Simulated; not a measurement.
# Ag3VN4, PBE with spin-orbit coupling: a self-consistent calculation at fixed positions

Program: an electronic-structure code (development build), plane waves with its own PAW datasets. The cell is a known structure type with other elements put in, at an estimated volume. It was generated, and needn't be a real material.

## Input

Lengths are in Å, energies in eV and positions fractional. Keys for the starting density, mixing and convergence are left out.

```yaml
crystal:
  lattice:
    - [0.0, 4.948517, 0.0]
    - [4.948517, 0.0, 0.0]
    - [2.474258, 2.474258, -4.833288]
  atoms:
    - { symbol: Ag, position: [0.5, 0.5, 0.0] }
    - { symbol: V, position: [0.0, 0.0, 0.0] }
    - { symbol: Ag, position: [0.25, 0.75, 0.5] }
    - { symbol: Ag, position: [0.75, 0.25, 0.5] }
    - { symbol: "N", position: [0.0989, 0.7005, 0.2006] }
    - { symbol: "N", position: [0.2995, 0.2995, 0.7994] }
    - { symbol: "N", position: [0.7005, 0.0989, 0.2006] }
    - { symbol: "N", position: [0.9011, 0.9011, 0.7994] }
kpoints:
  mp_grid: { grid: [4, 4, 4], shift: [0.0, 0.0, 0.0] }
magnetization:
  noncollinear: true
  spin_orbit: true
scf:
  occupations: { method: fermi_dirac }
hamiltonian:
  pseudopotentials: { kind: paw_fr }
  xc: pbe
basis:
  ecutwfc: 420
```

## Result

- Free energy: -27220.4697 eV per cell, -3402.5587 eV per atom (its zero depends on the PAW datasets)
- Energy extrapolated to zero smearing: -27220.3826 eV per cell
- Valence electrons: 90
- k-points at the start of the run: 64 (the crystal's symmetry wasn't imposed)
- Spin: spinor wavefunctions, with every site's spin moment under 0.01 μB

Electrons near each atom are the smooth valence density's integral over a sphere (radii in Å: Ag 1.40, V 1.40, N 1.02). The spheres may overlap, only waves up to 11 Å⁻¹ are summed, and the values aren't ionic charges.

| Atom | Electrons |
|---|---|
| Ag 1 | 17.92 |
| V 2 | 15.06 |
| Ag 3 | 17.95 |
| Ag 4 | 17.95 |
| N 5 | 4.82 |
| N 6 | 4.82 |
| N 7 | 4.82 |
| N 8 | 4.82 |

Long-wave Fourier components of the smooth valence density, as its integral over the cell times exp(-iG·r), in electrons:

| h k l | d, Å | Re | Im |
|---|---|---|---|
| 0 1 0 | 4.405 | -0.89 | 0.00 |
| 1 0 0 | 4.405 | -0.89 | 0.00 |
| 0 1 1 | 4.405 | -0.89 | 0.00 |
| 1 0 1 | 4.405 | -0.89 | 0.00 |
| 1 -1 0 | 3.499 | -3.21 | 0.00 |
| 1 1 1 | 3.499 | -3.21 | 0.00 |
| 1 1 0 | 2.834 | 44.5 | 11.1 |
| 1 -1 1 | 2.834 | 44.5 | 11.1 |
| 1 -1 -1 | 2.834 | 44.5 | -11.1 |
| 1 1 2 | 2.834 | 44.5 | -11.1 |
| 0 1 -1 | 2.700 | -5.08 | 0.00 |
| 1 0 -1 | 2.700 | -5.08 | 0.00 |
| 0 1 2 | 2.700 | -5.08 | 0.00 |
| 1 0 2 | 2.700 | -5.08 | 0.00 |

This state isn't known to be the ground state.
